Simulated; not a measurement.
# Ho2Cs2Se6Zn2, PBE: a self-consistent calculation at fixed positions

Program: an electronic-structure code (development build), plane waves with its own PAW datasets. The cell is disordered. It was generated, and needn't be a real material.

## Input

Lengths are in Å, energies in eV and positions fractional. Keys for the starting density, mixing and convergence are left out.

```yaml
crystal:
  lattice:
    - [5.615746, 0.799523, -0.567913]
    - [-1.97392, 7.849227, -1.118105]
    - [-1.5321, -0.753287, 8.699916]
  atoms:
    - { symbol: Ho, position: [0.69055, 0.772738, 0.750499] }
    - { symbol: Ho, position: [0.796165, 0.385211, 0.505831] }
    - { symbol: Cs, position: [0.642858, 0.980637, 0.170085] }
    - { symbol: Cs, position: [0.1801, 0.695594, 0.35256] }
    - { symbol: Se, position: [0.265708, 0.342922, 0.914272] }
    - { symbol: Se, position: [0.218474, 0.907685, 0.791589] }
    - { symbol: Se, position: [0.258547, 0.215687, 0.315144] }
    - { symbol: Se, position: [0.331755, 0.301547, 0.624463] }
    - { symbol: Se, position: [0.750336, 0.447502, 0.849144] }
    - { symbol: Se, position: [0.170021, 0.660692, 0.956133] }
    - { symbol: Zn, position: [0.949792, 0.318227, 0.088431] }
    - { symbol: Zn, position: [0.596239, 0.135927, 0.828074] }
kpoints:
  mp_grid: { grid: [4, 3, 2], shift: [0.0, 0.0, 0.5] }
magnetization:
  spin_polarized: false
scf:
  occupations: { method: fermi_dirac }
  lower_state_search: "off"
hamiltonian:
  pseudopotentials: { kind: paw }
  xc: pbe
basis:
  ecutwfc: 420
```

## Result

- Free energy: -73431.4943 eV per cell, -6119.2912 eV per atom (its zero depends on the PAW datasets)
- Energy extrapolated to zero smearing: -73430.7168 eV per cell
- Valence electrons: 180
- k-points at the start of the run: 12
- Spin: not polarised

Electrons near each atom are the smooth valence density's integral over a sphere (radii in Å: Ho 1.40, Cs 1.40, Se 1.40, Zn 1.40). The spheres may overlap, only waves up to 11 Å⁻¹ are summed, and the values aren't ionic charges.

| Atom | Electrons |
|---|---|
| Ho 1 | 18.91 |
| Ho 2 | 18.87 |
| Cs 3 | 6.69 |
| Cs 4 | 6.68 |
| Se 5 | 14.90 |
| Se 6 | 14.94 |
| Se 7 | 14.97 |
| Se 8 | 14.99 |
| Se 9 | 15.07 |
| Se 10 | 14.93 |
| Zn 11 | 11.13 |
| Zn 12 | 11.23 |

Long-wave Fourier components of the smooth valence density, as its integral over the cell times exp(-iG·r), in electrons:

| h k l | d, Å | Re | Im |
|---|---|---|---|
| 0 0 1 | 8.325 | 18.3 | 47.1 |
| 0 1 0 | 7.959 | -23.6 | -29.9 |
| 0 1 -1 | 6.465 | 15.6 | 17.7 |
| 1 0 0 | 5.414 | -0.75 | -10.3 |
| 1 0 -1 | 5.332 | 19.9 | 7.48 |
| 0 1 1 | 5.234 | -13.8 | 7.94 |
| 1 -1 0 | 4.816 | -9.45 | -16.0 |
| 1 -1 -1 | 4.452 | -33.9 | 8.16 |
| 1 1 -1 | 4.408 | 1.86 | 14.6 |
| 1 1 0 | 4.200 | -23.0 | -6.22 |
| 0 0 2 | 4.162 | -12.2 | 32.0 |
| 0 1 -2 | 4.051 | -32.9 | -14.6 |
| 1 0 1 | 4.019 | -4.66 | -26.8 |
| 0 2 0 | 3.979 | -36.8 | 38.0 |

This state isn't known to be the ground state.
